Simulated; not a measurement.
# AuCd, PBE: a self-consistent calculation at fixed positions

Program: an electronic-structure code (development build), plane waves with its own PAW datasets. The cell is a known structure type with other elements put in, then strained and with its atoms displaced. It was generated, and needn't be a real material.

## Input

Lengths are in Å, energies in eV and positions fractional. Keys for the starting density, mixing and convergence are left out.

```yaml
crystal:
  lattice:
    - [3.297336, -0.136247, -0.028653]
    - [-0.136247, 3.396652, -0.03309]
    - [-0.028653, -0.03309, 3.378475]
  atoms:
    - { symbol: Au, position: [0.052589, 0.056589, 0.950491] }
    - { symbol: Cd, position: [0.552125, 0.564549, 0.539615] }
kpoints:
  mp_grid: { grid: [6, 5, 5], shift: [0.5, 0.5, 0.5] }
magnetization:
  spin_polarized: false
scf:
  occupations: { method: fermi_dirac }
  lower_state_search: "off"
hamiltonian:
  pseudopotentials: { kind: paw }
  xc: pbe
basis:
  ecutwfc: 420
```

## Result

- Free energy: -21403.8999 eV per cell, -10701.9499 eV per atom (its zero depends on the PAW datasets)
- Energy extrapolated to zero smearing: -21403.8920 eV per cell
- Valence electrons: 39
- k-points at the start of the run: 75
- Spin: not polarised

Electrons near each atom are the smooth valence density's integral over a sphere (radii in Å: Au 1.40, Cd 1.40). The spheres may overlap, only waves up to 11 Å⁻¹ are summed, and the values aren't ionic charges.

| Atom | Electrons |
|---|---|
| Au 1 | 17.87 |
| Cd 2 | 18.84 |

Long-wave Fourier components of the smooth valence density, as its integral over the cell times exp(-iG·r), in electrons:

| h k l | d, Å | Re | Im |
|---|---|---|---|
| 0 1 0 | 3.388 | -1.20 | 1.22 |
| 0 0 1 | 3.378 | -1.75 | 7.54 |
| 1 0 0 | 3.289 | -1.53 | 0.48 |
| 1 -1 0 | 2.462 | 21.0 | 1.14 |
| 0 1 -1 | 2.417 | 18.5 | -7.51 |
| 1 0 -1 | 2.378 | 18.4 | -6.32 |
| 0 1 1 | 2.368 | 17.8 | -7.14 |
| 1 0 1 | 2.335 | 18.0 | -6.13 |
| 1 1 0 | 2.269 | 14.5 | -12.5 |
| 1 -1 1 | 1.991 | -2.47 | 3.88 |
| 1 -1 -1 | 1.988 | -2.01 | -4.93 |
| 1 1 -1 | 1.907 | -4.19 | -1.39 |
| 1 1 1 | 1.861 | 1.08 | 4.74 |
| 0 2 0 | 1.694 | 8.91 | -8.64 |

This state isn't known to be the ground state.
